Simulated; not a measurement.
# ScH2, a composed functional: a self-consistent calculation at fixed positions

Program: an electronic-structure code (development build), plane waves with its own PAW datasets. The cell is a known structure type with other elements put in, at an estimated volume. It was generated, and needn't be a real material.

## Input

Lengths are in Å, energies in eV and positions fractional. Keys for the starting density, mixing and convergence are left out.

```yaml
crystal:
  lattice:
    - [-1.888451, 1.888451, 2.316806]
    - [1.888451, -1.888451, 2.316806]
    - [1.888451, 1.888451, -2.316806]
  atoms:
    - { symbol: Sc, position: [0.0, 0.0, 0.0] }
    - { symbol: H, position: [0.75, 0.25, 0.5] }
    - { symbol: H, position: [0.25, 0.75, 0.5] }
kpoints:
  mp_grid: { grid: [6, 6, 7], shift: [0.5, 0.5, 0.0] }
magnetization:
  spin_polarized: false
scf:
  occupations: { method: fermi_dirac, width: 0.0254 }
  lower_state_search: "off"
hamiltonian:
  pseudopotentials: { kind: paw }
  xc: { exchange: r2scan, correlation: pbe }
basis:
  ecutwfc: 500
```

## Result

- Free energy: -2174.4913 eV per cell, -724.8304 eV per atom (its zero depends on the PAW datasets)
- Energy extrapolated to zero smearing: -2174.4900 eV per cell
- Valence electrons: 13
- k-points at the start of the run: 75
- Spin: not polarised

Electrons near each atom are the smooth valence density's integral over a sphere (radii in Å: Sc 1.40, H 0.66). The spheres may overlap, only waves up to 11 Å⁻¹ are summed, and the values aren't ionic charges.

| Atom | Electrons |
|---|---|
| Sc 1 | 9.33 |
| H 2 | 0.67 |
| H 3 | 0.67 |

Long-wave Fourier components of the smooth valence density, as the integral over the cell of the density times exp(-iG·r), in electrons:

| h k l | d, Å | Re | Im |
|---|---|---|---|
| 0 1 0 | 2.928 | 6.08 | 0.00 |
| 0 1 -1 | 2.928 | 6.08 | 0.00 |
| 1 0 0 | 2.928 | 6.08 | 0.00 |
| 1 0 -1 | 2.928 | 6.08 | 0.00 |
| 0 0 1 | 2.671 | 4.29 | 0.00 |
| 1 -1 0 | 2.671 | 4.29 | 0.00 |
| 1 1 -1 | 2.317 | 3.74 | 0.00 |
| 1 -1 1 | 1.889 | 4.63 | 0.00 |
| 1 -1 -1 | 1.889 | 4.63 | 0.00 |
| 0 2 -1 | 1.750 | 4.08 | 0.00 |
| 1 1 0 | 1.750 | 4.08 | 0.00 |
| 1 1 -2 | 1.750 | 4.08 | 0.00 |
| 2 0 -1 | 1.750 | 4.08 | 0.00 |
| 0 1 -2 | 1.587 | 2.75 | 0.00 |

This state isn't known to be the ground state.
